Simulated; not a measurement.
# Ru2Mn2V2O8, r2SCAN: a self-consistent calculation at fixed positions

Program: an electronic-structure code (development build), plane waves with its own PAW datasets. The cell is a known structure type with other elements put in, at an estimated volume. It was generated, and needn't be a real material.

## Input

Lengths are in Å, energies in eV and positions fractional. Keys for the starting density, mixing and convergence are left out.

```yaml
crystal:
  lattice:
    - [2.937239, 4.470064, 0.0]
    - [2.937239, -4.470064, 0.0]
    - [0.0, 0.0, -6.506895]
  atoms:
    - { symbol: Ru, position: [0.3223, 0.6777, 0.25] }
    - { symbol: Ru, position: [0.6777, 0.3223, 0.75] }
    - { symbol: Mn, position: [0.0, 0.0, 0.5] }
    - { symbol: Mn, position: [0.0, 0.0, 0.0] }
    - { symbol: V, position: [0.64184, 0.35816, 0.25] }
    - { symbol: V, position: [0.35816, 0.64184, 0.75] }
    - { symbol: O, position: [0.7221, 0.7725, 0.75] }
    - { symbol: O, position: [0.2779, 0.2275, 0.25] }
    - { symbol: O, position: [0.7725, 0.7221, 0.25] }
    - { symbol: O, position: [0.2275, 0.2779, 0.75] }
    - { symbol: O, position: [0.2438, 0.7562, 0.5375] }
    - { symbol: O, position: [0.7562, 0.2438, 0.0375] }
    - { symbol: O, position: [0.7562, 0.2438, 0.4625] }
    - { symbol: O, position: [0.2438, 0.7562, 0.9625] }
kpoints:
  mp_grid: { grid: [4, 4, 3], shift: [0.0, 0.0, 0.5] }
magnetization:
  spin_polarized: false
scf:
  occupations: { method: cold, width: 0.1577 }
  lower_state_search: "off"
hamiltonian:
  pseudopotentials: { kind: paw }
  xc: r2scan
basis:
  ecutwfc: 500
```

## Result

- Free energy: -29966.0163 eV per cell, -2140.4297 eV per atom (its zero depends on the PAW datasets)
- Energy extrapolated to zero smearing: -29966.0471 eV per cell
- Valence electrons: 136
- k-points at the start of the run: 14
- Spin: not polarised

Electrons near each atom are the smooth valence density's integral over a sphere (radii in Å: Ru 1.40, Mn 1.40, V 1.40, O 0.95). The spheres may overlap, only waves up to 11 Å⁻¹ are summed, and the values aren't ionic charges.

| Atom | Electrons |
|---|---|
| Ru 1 | 15.02 |
| Ru 2 | 15.02 |
| Mn 3 | 14.14 |
| Mn 4 | 14.14 |
| V 5 | 14.35 |
| V 6 | 14.35 |
| O 7 | 5.69 |
| O 8 | 5.69 |
| O 9 | 5.69 |
| O 10 | 5.69 |
| O 11 | 5.77 |
| O 12 | 5.77 |
| O 13 | 5.77 |
| O 14 | 5.77 |

Long-wave Fourier components of the smooth valence density, as its integral over the cell times exp(-iG·r), in electrons:

| h k l | d, Å | Re | Im |
|---|---|---|---|
| 0 1 0 | 4.910 | 1.33 | 0.00 |
| 1 0 0 | 4.910 | 1.33 | 0.00 |
| 1 -1 0 | 4.470 | 4.16 | 0.00 |
| 0 1 1 | 3.919 | 1.15 | 0.00 |
| 0 1 -1 | 3.919 | -1.15 | 0.00 |
| 1 0 1 | 3.919 | -1.15 | 0.00 |
| 1 0 -1 | 3.919 | 1.15 | 0.00 |
| 1 -1 1 | 3.684 | -6.14 | 0.00 |
| 1 -1 -1 | 3.684 | 6.14 | 0.00 |
| 0 0 2 | 3.253 | -18.1 | 0.00 |
| 1 1 0 | 2.937 | 55.2 | 0.00 |
| 0 1 2 | 2.712 | 37.6 | 0.00 |
| 0 1 -2 | 2.712 | 37.6 | 0.00 |
| 1 0 2 | 2.712 | 37.6 | 0.00 |

This state isn't known to be the ground state.
